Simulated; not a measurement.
# EuAg4In8, PBE: a self-consistent calculation at fixed positions

Program: an electronic-structure code (development build), plane waves with its own PAW datasets. The cell is strained, with displaced atoms. It was generated, and needn't be a real material.

## Input

Lengths are in Å, energies in eV and positions fractional. Keys for the starting density, mixing and convergence are left out.

```yaml
crystal:
  lattice:
    - [-0.013416, 0.024224, 5.69453]
    - [4.992041, -5.103346, 2.815205]
    - [4.934966, 5.032855, -2.838059]
  atoms:
    - { symbol: Eu, position: [0.955469, 0.007974, 0.986825] }
    - { symbol: Ag, position: [0.517987, 0.006814, 0.493851] }
    - { symbol: Ag, position: [0.522078, 0.494802, 0.048857] }
    - { symbol: Ag, position: [0.051837, 0.984696, 0.515254] }
    - { symbol: Ag, position: [0.998884, 0.509369, 0.963583] }
    - { symbol: In, position: [0.953957, 0.307988, 0.347868] }
    - { symbol: In, position: [0.375153, 0.606636, 0.349518] }
    - { symbol: In, position: [0.960157, 0.63091, 0.649217] }
    - { symbol: In, position: [0.662828, 0.345075, 0.648775] }
    - { symbol: In, position: [0.479168, 0.796445, 0.785807] }
    - { symbol: In, position: [0.29439, 0.195457, 0.76837] }
    - { symbol: In, position: [0.480839, 0.180841, 0.202329] }
    - { symbol: In, position: [0.700189, 0.794016, 0.17807] }
kpoints:
  mp_grid: { grid: [4, 3, 3], shift: [0.0, 0.0, 0.0] }
magnetization:
  spin_polarized: false
scf:
  occupations: { method: fermi_dirac }
  lower_state_search: "off"
hamiltonian:
  pseudopotentials: { kind: paw }
  xc: pbe
basis:
  ecutwfc: 420
```

## Result

- Free energy: -83904.5515 eV per cell, -6454.1963 eV per atom (its zero depends on the PAW datasets)
- Energy extrapolated to zero smearing: -83904.0731 eV per cell
- Valence electrons: 197
- k-points at the start of the run: 19
- Spin: not polarised

Electrons near each atom are the smooth valence density's integral over a sphere (radii in Å: Eu 1.40, Ag 1.40, In 1.40). The spheres may overlap, only waves up to 11 Å⁻¹ are summed, and the values aren't ionic charges.

| Atom | Electrons |
|---|---|
| Eu 1 | 14.73 |
| Ag 2 | 18.15 |
| Ag 3 | 18.17 |
| Ag 4 | 18.20 |
| Ag 5 | 18.15 |
| In 6 | 11.53 |
| In 7 | 11.48 |
| In 8 | 11.48 |
| In 9 | 11.49 |
| In 10 | 11.59 |
| In 11 | 11.59 |
| In 12 | 11.57 |
| In 13 | 11.56 |

Long-wave Fourier components of the smooth valence density, as its integral over the cell times exp(-iG·r), in electrons:

| h k l | d, Å | Re | Im |
|---|---|---|---|
| 0 1 0 | 7.150 | 2.57 | -3.26 |
| 0 0 1 | 7.051 | -1.05 | 2.02 |
| 0 1 -1 | 5.080 | -29.6 | 1.88 |
| 1 0 0 | 4.985 | -7.18 | 7.06 |
| 0 1 1 | 4.963 | -34.3 | 6.10 |
| 1 1 -1 | 4.950 | -8.05 | 14.8 |
| 1 0 -1 | 4.949 | -4.31 | -5.51 |
| 1 1 0 | 4.930 | -4.04 | -5.48 |
| 0 2 0 | 3.575 | 31.7 | -6.42 |
| 1 -1 0 | 3.570 | 5.03 | -5.11 |
| 1 0 1 | 3.538 | 8.21 | 17.8 |
| 1 2 -1 | 3.537 | 8.63 | -17.6 |
| 1 -1 -1 | 3.536 | 1.89 | 14.0 |
| 0 0 2 | 3.525 | 23.3 | -7.73 |

This state isn't known to be the ground state.
